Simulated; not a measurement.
# CuAu3, PBE: a self-consistent calculation at fixed positions

Program: an electronic-structure code (development build), plane waves with its own PAW datasets. The cell is strained, with displaced atoms. It was generated, and needn't be a real material.

## Input

Lengths are in Å, energies in eV and positions fractional. Keys for the starting density, mixing and convergence are left out.

```yaml
crystal:
  lattice:
    - [3.995154, -0.010641, 0.01127]
    - [-0.010641, 3.954499, -0.038167]
    - [0.01127, -0.038167, 3.991364]
  atoms:
    - { symbol: Cu, position: [0.024833, 0.00936, 0.962555] }
    - { symbol: Au, position: [0.01614, 0.50391, 0.503031] }
    - { symbol: Au, position: [0.521547, 0.998815, 0.473908] }
    - { symbol: Au, position: [0.468469, 0.479915, 0.017347] }
kpoints:
  mp_grid: { grid: [5, 5, 5], shift: [0.0, 0.0, 0.5] }
magnetization:
  spin_polarized: false
scf:
  occupations: { method: fermi_dirac }
  lower_state_search: "off"
hamiltonian:
  pseudopotentials: { kind: paw }
  xc: pbe
basis:
  ecutwfc: 420
```

## Result

- Free energy: -46072.8958 eV per cell, -11518.2239 eV per atom (its zero depends on the PAW datasets)
- Energy extrapolated to zero smearing: -46072.8773 eV per cell
- Valence electrons: 76
- k-points at the start of the run: 63
- Spin: not polarised

Electrons near each atom are the smooth valence density's integral over a sphere (radii in Å: Cu 1.40, Au 1.40). The spheres may overlap, only waves up to 11 Å⁻¹ are summed, and the values aren't ionic charges.

| Atom | Electrons |
|---|---|
| Cu 1 | 18.47 |
| Au 2 | 17.97 |
| Au 3 | 17.94 |
| Au 4 | 18.00 |

Long-wave Fourier components of the smooth valence density, as its integral over the cell times exp(-iG·r), in electrons:

| h k l | d, Å | Re | Im |
|---|---|---|---|
| 1 0 0 | 3.995 | 2.04 | -4.85 |
| 0 0 1 | 3.991 | 1.57 | 0.17 |
| 0 1 0 | 3.954 | 2.02 | -2.29 |
| 0 1 -1 | 2.836 | 2.90 | -5.04 |
| 1 0 1 | 2.831 | 3.16 | 1.78 |
| 1 -1 0 | 2.818 | 3.15 | 1.84 |
| 1 0 -1 | 2.816 | 2.09 | -11.1 |
| 1 1 0 | 2.803 | 2.39 | 3.28 |
| 0 1 1 | 2.782 | 3.08 | -0.06 |
| 1 -1 1 | 2.321 | 38.9 | 0.76 |
| 1 1 -1 | 2.304 | 36.3 | -5.27 |
| 1 1 1 | 2.283 | 38.1 | 1.16 |
| 1 -1 -1 | 2.283 | 37.1 | -5.64 |
| 2 0 0 | 1.998 | 31.0 | -4.09 |

This state isn't known to be the ground state.
